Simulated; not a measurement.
# P7B16, PBE: a self-consistent calculation at fixed positions

Program: an electronic-structure code (development build), plane waves with its own PAW datasets. The cell is a crystal's, with a point defect. It was generated, and needn't be a real material.

## Input

Lengths are in Å, energies in eV and positions fractional. Keys for the starting density, mixing and convergence are left out.

```yaml
crystal:
  lattice:
    - [8.425854, -0.202496, -0.017188]
    - [-0.111736, 4.808546, -0.031866]
    - [-0.010063, -0.03381, 4.958198]
  atoms:
    - { symbol: P, position: [0.103593, 0.411095, 0.112508] }
    - { symbol: P, position: [0.10924, 0.411698, 0.618976] }
    - { symbol: P, position: [0.886753, 0.616931, 0.390104] }
    - { symbol: P, position: [0.893514, 0.619037, 0.875766] }
    - { symbol: P, position: [0.613483, 0.108266, 0.878263] }
    - { symbol: P, position: [0.390228, 0.897621, 0.128024] }
    - { symbol: P, position: [0.390174, 0.909194, 0.624766] }
    - { symbol: B, position: [0.060589, 0.822871, 0.114341] }
    - { symbol: B, position: [0.069842, 0.843042, 0.619563] }
    - { symbol: B, position: [0.941978, 0.171222, 0.37009] }
    - { symbol: B, position: [0.93073, 0.158373, 0.880373] }
    - { symbol: B, position: [0.572624, 0.669639, 0.381949] }
    - { symbol: B, position: [0.569802, 0.672954, 0.868109] }
    - { symbol: B, position: [0.439849, 0.324069, 0.14039] }
    - { symbol: B, position: [0.429425, 0.32617, 0.628445] }
    - { symbol: B, position: [0.719776, 0.355046, 0.131538] }
    - { symbol: B, position: [0.709258, 0.351024, 0.627164] }
    - { symbol: B, position: [0.282445, 0.645525, 0.386138] }
    - { symbol: B, position: [0.280998, 0.637479, 0.883343] }
    - { symbol: B, position: [0.203563, 0.150484, 0.380289] }
    - { symbol: B, position: [0.215616, 0.140682, 0.880426] }
    - { symbol: B, position: [0.785591, 0.858182, 0.123204] }
    - { symbol: B, position: [0.780909, 0.842909, 0.630842] }
kpoints:
  mp_grid: { grid: [2, 4, 4], shift: [0.5, 0.0, 0.5] }
magnetization:
  spin_polarized: false
scf:
  occupations: { method: fermi_dirac }
  lower_state_search: "off"
hamiltonian:
  pseudopotentials: { kind: paw }
  xc: pbe
basis:
  ecutwfc: 420
```

## Result

- Free energy: -7744.3799 eV per cell, -336.7122 eV per atom (its zero depends on the PAW datasets)
- Energy extrapolated to zero smearing: -7744.2698 eV per cell
- Valence electrons: 83
- k-points at the start of the run: 16
- Spin: not polarised

Electrons near each atom are the smooth valence density's integral over a sphere (radii in Å: P 1.39, B 1.15). The spheres may overlap, only waves up to 11 Å⁻¹ are summed, and the values aren't ionic charges.

| Atom | Electrons |
|---|---|
| P 1 | 5.75 |
| P 2 | 5.73 |
| P 3 | 5.73 |
| P 4 | 5.82 |
| P 5 | 5.59 |
| P 6 | 5.49 |
| P 7 | 5.54 |
| B 8 | 2.86 |
| B 9 | 2.77 |
| B 10 | 2.69 |
| B 11 | 2.65 |
| B 12 | 2.47 |
| B 13 | 2.64 |
| B 14 | 2.56 |
| B 15 | 2.62 |
| B 16 | 2.75 |
| B 17 | 2.77 |
| B 18 | 3.05 |
| B 19 | 3.02 |
| B 20 | 2.96 |
| B 21 | 2.89 |
| B 22 | 2.93 |
| B 23 | 3.06 |

Long-wave Fourier components of the smooth valence density, as its integral over the cell times exp(-iG·r), in electrons:

| h k l | d, Å | Re | Im |
|---|---|---|---|
| 1 0 0 | 8.419 | 3.87 | -2.40 |
| 0 0 1 | 4.958 | 2.18 | 2.68 |
| 0 1 0 | 4.804 | -2.29 | 2.68 |
| 1 0 -1 | 4.281 | 0.05 | 3.11 |
| 1 0 1 | 4.264 | -2.45 | -0.07 |
| 1 -1 0 | 4.260 | -2.30 | -0.75 |
| 2 0 0 | 4.209 | 0.25 | 2.15 |
| 1 1 0 | 4.090 | -4.89 | -1.64 |
| 0 1 -1 | 3.474 | 0.82 | -2.23 |
| 0 1 1 | 3.427 | 2.08 | 0.25 |
| 1 -1 1 | 3.247 | -1.61 | -0.90 |
| 2 -1 0 | 3.243 | 4.91 | 2.17 |
| 2 0 -1 | 3.216 | -1.06 | -1.03 |
| 1 -1 -1 | 3.216 | -1.97 | 1.44 |

This state isn't known to be the ground state.
